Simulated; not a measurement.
# Tm4Ir8, PBE: a self-consistent calculation at fixed positions

Program: an electronic-structure code (development build), plane waves with its own PAW datasets. The cell is strained, with displaced atoms. It was generated, and needn't be a real material.

## Input

Lengths are in Å, energies in eV and positions fractional. Keys for the starting density, mixing and convergence are left out.

```yaml
crystal:
  lattice:
    - [-3.867298, -0.004684, 3.840412]
    - [3.877473, -0.003023, 3.850587]
    - [0.001662, 7.640328, -0.007707]
  atoms:
    - { symbol: Tm, position: [0.997307, 0.00536, 0.002536] }
    - { symbol: Tm, position: [0.504443, 0.500712, 0.5031] }
    - { symbol: Tm, position: [0.002174, 0.500359, 0.2393] }
    - { symbol: Tm, position: [0.496088, 0.996311, 0.757101] }
    - { symbol: Ir, position: [0.003394, 0.252395, 0.621112] }
    - { symbol: Ir, position: [0.499093, 0.735617, 0.131493] }
    - { symbol: Ir, position: [0.248869, 0.507032, 0.87399] }
    - { symbol: Ir, position: [0.749975, 0.006375, 0.375216] }
    - { symbol: Ir, position: [0.248113, 0.004834, 0.372374] }
    - { symbol: Ir, position: [0.749272, 0.500858, 0.874224] }
    - { symbol: Ir, position: [0.003028, 0.745321, 0.62891] }
    - { symbol: Ir, position: [0.510644, 0.247795, 0.130755] }
kpoints:
  mp_grid: { grid: [4, 4, 3], shift: [0.5, 0.0, 0.0] }
magnetization:
  spin_polarized: false
scf:
  occupations: { method: fermi_dirac }
  lower_state_search: "off"
hamiltonian:
  pseudopotentials: { kind: paw }
  xc: pbe
basis:
  ecutwfc: 420
```

## Result

- Free energy: -147135.6590 eV per cell, -12261.3049 eV per atom (its zero depends on the PAW datasets)
- Energy extrapolated to zero smearing: -147134.7461 eV per cell
- Valence electrons: 228
- k-points at the start of the run: 24
- Spin: not polarised

Electrons near each atom are the smooth valence density's integral over a sphere (radii in Å: Tm 1.40, Ir 1.40). The spheres may overlap, only waves up to 11 Å⁻¹ are summed, and the values aren't ionic charges.

| Atom | Electrons |
|---|---|
| Tm 1 | 20.91 |
| Tm 2 | 20.90 |
| Tm 3 | 20.91 |
| Tm 4 | 20.88 |
| Ir 5 | 15.95 |
| Ir 6 | 15.97 |
| Ir 7 | 15.98 |
| Ir 8 | 15.97 |
| Ir 9 | 15.95 |
| Ir 10 | 15.97 |
| Ir 11 | 15.96 |
| Ir 12 | 15.98 |

Long-wave Fourier components of the smooth valence density, as its integral over the cell times exp(-iG·r), in electrons:

| h k l | d, Å | Re | Im |
|---|---|---|---|
| 0 0 1 | 7.640 | 1.58 | -0.78 |
| 0 1 0 | 5.465 | -1.77 | -0.44 |
| 1 0 0 | 5.450 | 0.24 | 0.43 |
| 0 1 -1 | 4.447 | 1.99 | 0.97 |
| 0 1 1 | 4.442 | -1.96 | 0.62 |
| 1 0 -1 | 4.441 | 0.54 | 1.00 |
| 1 0 1 | 4.433 | 2.57 | 0.05 |
| 1 -1 0 | 3.872 | -0.97 | 0.66 |
| 1 1 0 | 3.845 | 1.96 | -1.42 |
| 0 0 2 | 3.820 | -2.30 | -1.97 |
| 1 -1 -1 | 3.455 | -2.42 | 1.37 |
| 1 -1 1 | 3.454 | -1.40 | -0.03 |
| 1 1 -1 | 3.438 | -0.79 | 1.96 |
| 1 1 1 | 3.432 | 0.27 | -0.88 |

This state isn't known to be the ground state.
